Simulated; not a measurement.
# ZnS, PBE: a self-consistent calculation at fixed positions

Program: an electronic-structure code (development build), plane waves with its own PAW datasets. The cell is a known structure type with other elements put in, then strained and with its atoms displaced. It was generated, and needn't be a real material.

## Input

Lengths are in Å, energies in eV and positions fractional. Keys for the starting density, mixing and convergence are left out.

```yaml
crystal:
  lattice:
    - [-0.011563, 2.73024, 2.591407]
    - [2.691119, -0.077281, 2.657125]
    - [2.560441, 2.66528, 0.053397]
  atoms:
    - { symbol: Zn, position: [0.02581, 0.010346, 0.992933] }
    - { symbol: S, position: [0.23198, 0.236581, 0.259332] }
kpoints:
  mp_grid: { grid: [6, 6, 6], shift: [0.0, 0.5, 0.5] }
magnetization:
  spin_polarized: false
scf:
  occupations: { method: fermi_dirac }
  lower_state_search: "off"
hamiltonian:
  pseudopotentials: { kind: paw }
  xc: pbe
basis:
  ecutwfc: 420
```

## Result

- Free energy: -4222.4512 eV per cell, -2111.2256 eV per atom (its zero depends on the PAW datasets)
- Energy extrapolated to zero smearing: -4222.4512 eV per cell
- Valence electrons: 18
- k-points at the start of the run: 108
- Spin: not polarised

Electrons near each atom are the smooth valence density's integral over a sphere (radii in Å: Zn 1.40, S 1.32). The spheres may overlap, only waves up to 11 Å⁻¹ are summed, and the values aren't ionic charges.

| Atom | Electrons |
|---|---|
| Zn 1 | 11.68 |
| S 2 | 5.59 |

Long-wave Fourier components of the smooth valence density, as its integral over the cell times exp(-iG·r), in electrons:

| h k l | d, Å | Re | Im |
|---|---|---|---|
| 0 1 0 | 3.169 | 8.88 | -3.48 |
| 1 0 0 | 3.062 | 8.70 | -4.11 |
| 1 1 1 | 3.052 | 7.95 | 1.19 |
| 0 0 1 | 2.967 | 8.19 | -2.24 |
| 1 0 1 | 2.733 | 5.69 | -1.05 |
| 0 1 1 | 2.627 | 5.76 | -0.22 |
| 1 1 0 | 2.595 | 5.61 | -2.16 |
| 1 -1 0 | 1.946 | 6.94 | -0.59 |
| 1 2 1 | 1.890 | 6.47 | -1.39 |
| 0 1 -1 | 1.885 | 6.62 | -0.60 |
| 2 1 1 | 1.880 | 6.25 | -1.93 |
| 1 1 2 | 1.846 | 6.39 | -0.79 |
| 1 0 -1 | 1.806 | 6.16 | -1.14 |
| 1 -1 1 | 1.668 | 5.39 | -0.47 |

This state isn't known to be the ground state.
